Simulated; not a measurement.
# TaBi2Te4, r2SCAN: a self-consistent calculation at fixed positions

Program: an electronic-structure code (development build), plane waves with its own PAW datasets. The cell is a known structure type with other elements put in, then strained and with its atoms displaced. It was generated, and needn't be a real material.

## Input

Lengths are in Å, energies in eV and positions fractional. Keys for the starting density, mixing and convergence are left out.

```yaml
crystal:
  lattice:
    - [2.085959, 3.76451, 0.027789]
    - [-2.246048, 3.856937, -0.03897]
    - [0.26343, -2.560796, 14.222355]
  atoms:
    - { symbol: Ta, position: [0.036553, 0.97775, 0.993925] }
    - { symbol: Bi, position: [0.447001, 0.437829, 0.258675] }
    - { symbol: Bi, position: [0.533249, 0.609105, 0.736837] }
    - { symbol: Te, position: [0.152171, 0.130957, 0.401926] }
    - { symbol: Te, position: [0.89224, 0.918075, 0.579907] }
    - { symbol: Te, position: [0.268721, 0.37042, 0.891841] }
    - { symbol: Te, position: [0.73531, 0.822771, 0.137843] }
kpoints:
  mp_grid: { grid: [5, 5, 2], shift: [0.0, 0.0, 0.0] }
magnetization:
  spin_polarized: false
scf:
  occupations: { method: fermi_dirac, width: 0.0434 }
  lower_state_search: "off"
hamiltonian:
  pseudopotentials: { kind: paw }
  xc: r2scan
basis:
  ecutwfc: 500
```

## Result

- Free energy: -62743.2261 eV per cell, -8963.3180 eV per atom (its zero depends on the PAW datasets)
- Energy extrapolated to zero smearing: -62743.2028 eV per cell
- Valence electrons: 107
- k-points at the start of the run: 26
- Spin: not polarised

Electrons near each atom are the smooth valence density's integral over a sphere (radii in Å: Ta 1.40, Bi 1.40, Te 1.40). The spheres may overlap, only waves up to 11 Å⁻¹ are summed, and the values aren't ionic charges.

| Atom | Electrons |
|---|---|
| Ta 1 | 10.89 |
| Bi 2 | 12.75 |
| Bi 3 | 12.63 |
| Te 4 | 13.96 |
| Te 5 | 13.91 |
| Te 6 | 14.19 |
| Te 7 | 14.17 |

Long-wave Fourier components of the smooth valence density, as its integral over the cell times exp(-iG·r), in electrons:

| h k l | d, Å | Re | Im |
|---|---|---|---|
| 0 0 1 | 14.214 | 6.33 | -3.13 |
| 0 0 2 | 7.107 | -1.46 | 1.42 |
| 0 0 3 | 4.738 | 0.34 | 6.48 |
| 0 1 0 | 3.808 | 6.18 | 2.89 |
| 1 1 -1 | 3.794 | -7.10 | 2.89 |
| 0 1 -1 | 3.791 | -3.79 | 9.45 |
| 1 1 0 | 3.748 | 5.58 | 10.1 |
| 1 0 0 | 3.690 | 2.11 | -5.03 |
| 1 0 -1 | 3.627 | -6.89 | -2.34 |
| 1 1 -2 | 3.588 | -15.6 | 5.20 |
| 0 1 1 | 3.575 | -12.3 | -3.39 |
| 0 0 4 | 3.553 | -7.63 | 7.04 |
| 0 1 -2 | 3.533 | -2.06 | 7.95 |
| 1 0 1 | 3.519 | -3.53 | -1.41 |

This state isn't known to be the ground state.
